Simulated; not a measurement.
# Pr2O2Br2, r2SCAN: a self-consistent calculation at fixed positions

Program: an electronic-structure code (development build), plane waves with its own PAW datasets. The cell is disordered. It was generated, and needn't be a real material.

## Input

Lengths are in Å, energies in eV and positions fractional. Keys for the starting density, mixing and convergence are left out.

```yaml
crystal:
  lattice:
    - [5.244022, -0.644098, -0.652124]
    - [0.683298, 4.616198, -0.764765]
    - [-0.859591, 0.338785, 5.461755]
  atoms:
    - { symbol: Pr, position: [0.388587, 0.195324, 0.571205] }
    - { symbol: Pr, position: [0.993589, 0.336175, 0.97641] }
    - { symbol: O, position: [0.600361, 0.585106, 0.223675] }
    - { symbol: O, position: [0.635988, 0.676413, 0.569813] }
    - { symbol: Br, position: [0.53398, 0.085399, 0.099617] }
    - { symbol: Br, position: [0.937531, 0.858733, 0.299603] }
kpoints:
  mp_grid: { grid: [4, 4, 4], shift: [0.5, 0.0, 0.5] }
magnetization:
  spin_polarized: false
scf:
  occupations: { method: fermi_dirac }
  lower_state_search: standard
hamiltonian:
  pseudopotentials: { kind: paw }
  xc: r2scan
basis:
  ecutwfc: 500
```

## Result

- Free energy: -20614.3601 eV per cell, -3435.7267 eV per atom (its zero depends on the PAW datasets)
- Energy extrapolated to zero smearing: -20614.0322 eV per cell
- Valence electrons: 52
- k-points at the start of the run: 32
- Spin: not polarised

Electrons near each atom are the smooth valence density's integral over a sphere (radii in Å: Pr 1.40, O 0.95, Br 1.40). The spheres may overlap, only waves up to 11 Å⁻¹ are summed, and the values aren't ionic charges.

| Atom | Electrons |
|---|---|
| Pr 1 | 10.43 |
| Pr 2 | 10.44 |
| O 3 | 5.46 |
| O 4 | 5.43 |
| Br 5 | 6.37 |
| Br 6 | 6.38 |

Long-wave Fourier components of the smooth valence density, as its integral over the cell times exp(-iG·r), in electrons:

| h k l | d, Å | Re | Im |
|---|---|---|---|
| 0 0 1 | 5.281 | -0.61 | -5.70 |
| 1 0 0 | 5.109 | -6.26 | 4.75 |
| 0 1 0 | 4.693 | -1.32 | -6.95 |
| 1 0 -1 | 4.321 | 5.62 | 2.61 |
| 0 1 -1 | 3.726 | -8.76 | -5.76 |
| 1 1 0 | 3.474 | -10.6 | -5.72 |
| 1 -1 0 | 3.439 | 8.01 | -2.88 |
| 1 1 -1 | 3.354 | 0.01 | 0.71 |
| 0 1 1 | 3.324 | 3.19 | -5.94 |
| 1 0 1 | 3.248 | 13.3 | 1.38 |
| 1 -1 -1 | 3.028 | -9.89 | 11.0 |
| 1 -1 1 | 2.755 | -10.7 | 4.43 |
| 1 0 -2 | 2.668 | 0.47 | -13.2 |
| 0 0 2 | 2.641 | 4.98 | -7.55 |

This state isn't known to be the ground state.
